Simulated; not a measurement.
# Sr3As3Na3, PBE: a self-consistent calculation at fixed positions

Program: an electronic-structure code (development build), plane waves with its own PAW datasets. The cell is strained, with displaced atoms. It was generated, and needn't be a real material.

## Input

Lengths are in Å, energies in eV and positions fractional. Keys for the starting density, mixing and convergence are left out.

```yaml
crystal:
  lattice:
    - [3.931139, 6.724696, 0.096297]
    - [-4.026838, 6.779948, 0.063165]
    - [0.019403, 0.053917, 4.625942]
  atoms:
    - { symbol: Sr, position: [0.58907, 0.410963, 0.471306] }
    - { symbol: Sr, position: [0.378109, 0.01382, 0.483494] }
    - { symbol: Sr, position: [0.986991, 0.581277, 0.487745] }
    - { symbol: As, position: [0.990929, 0.012991, 0.490324] }
    - { symbol: As, position: [0.317132, 0.344112, 0.007123] }
    - { symbol: As, position: [0.685244, 0.651152, 0.005412] }
    - { symbol: Na, position: [0.212222, 0.771285, 0.032366] }
    - { symbol: Na, position: [0.755294, 0.988094, 0.946443] }
    - { symbol: Na, position: [0.020747, 0.190349, 0.009691] }
kpoints:
  mp_grid: { grid: [3, 3, 4], shift: [0.0, 0.5, 0.0] }
magnetization:
  spin_polarized: false
scf:
  occupations: { method: fermi_dirac }
  lower_state_search: "off"
hamiltonian:
  pseudopotentials: { kind: paw }
  xc: pbe
basis:
  ecutwfc: 420
```

## Result

- Free energy: -29667.6062 eV per cell, -3296.4007 eV per atom (its zero depends on the PAW datasets)
- Energy extrapolated to zero smearing: -29667.6059 eV per cell
- Valence electrons: 102
- k-points at the start of the run: 19
- Spin: not polarised

Electrons near each atom are the smooth valence density's integral over a sphere (radii in Å: Sr 1.40, As 1.40, Na 1.40). The spheres may overlap, only waves up to 11 Å⁻¹ are summed, and the values aren't ionic charges.

| Atom | Electrons |
|---|---|
| Sr 1 | 8.01 |
| Sr 2 | 8.03 |
| Sr 3 | 8.03 |
| As 4 | 14.12 |
| As 5 | 14.01 |
| As 6 | 14.01 |
| Na 7 | 8.36 |
| Na 8 | 8.34 |
| Na 9 | 8.43 |

Long-wave Fourier components of the smooth valence density, as the integral over the cell of the density times exp(-iG·r), in electrons:

| h k l | d, Å | Re | Im |
|---|---|---|---|
| 0 1 0 | 6.898 | 4.39 | -1.32 |
| 1 0 0 | 6.813 | 8.40 | -0.62 |
| 1 1 0 | 6.750 | 3.56 | -1.10 |
| 0 0 1 | 4.625 | 15.0 | -3.72 |
| 1 -1 0 | 3.979 | 26.4 | -1.29 |
| 1 2 0 | 3.941 | 22.5 | -1.88 |
| 2 1 0 | 3.894 | 21.3 | -2.66 |
| 1 0 1 | 3.861 | -12.6 | -1.23 |
| 1 1 1 | 3.858 | -14.1 | -0.04 |
| 0 1 1 | 3.849 | -10.1 | 4.83 |
| 0 1 -1 | 3.833 | -10.6 | -0.23 |
| 1 0 -1 | 3.793 | -4.94 | -0.92 |
| 1 1 -1 | 3.774 | -8.43 | 4.01 |
| 0 2 0 | 3.449 | 8.64 | -4.60 |

This state isn't known to be the ground state.
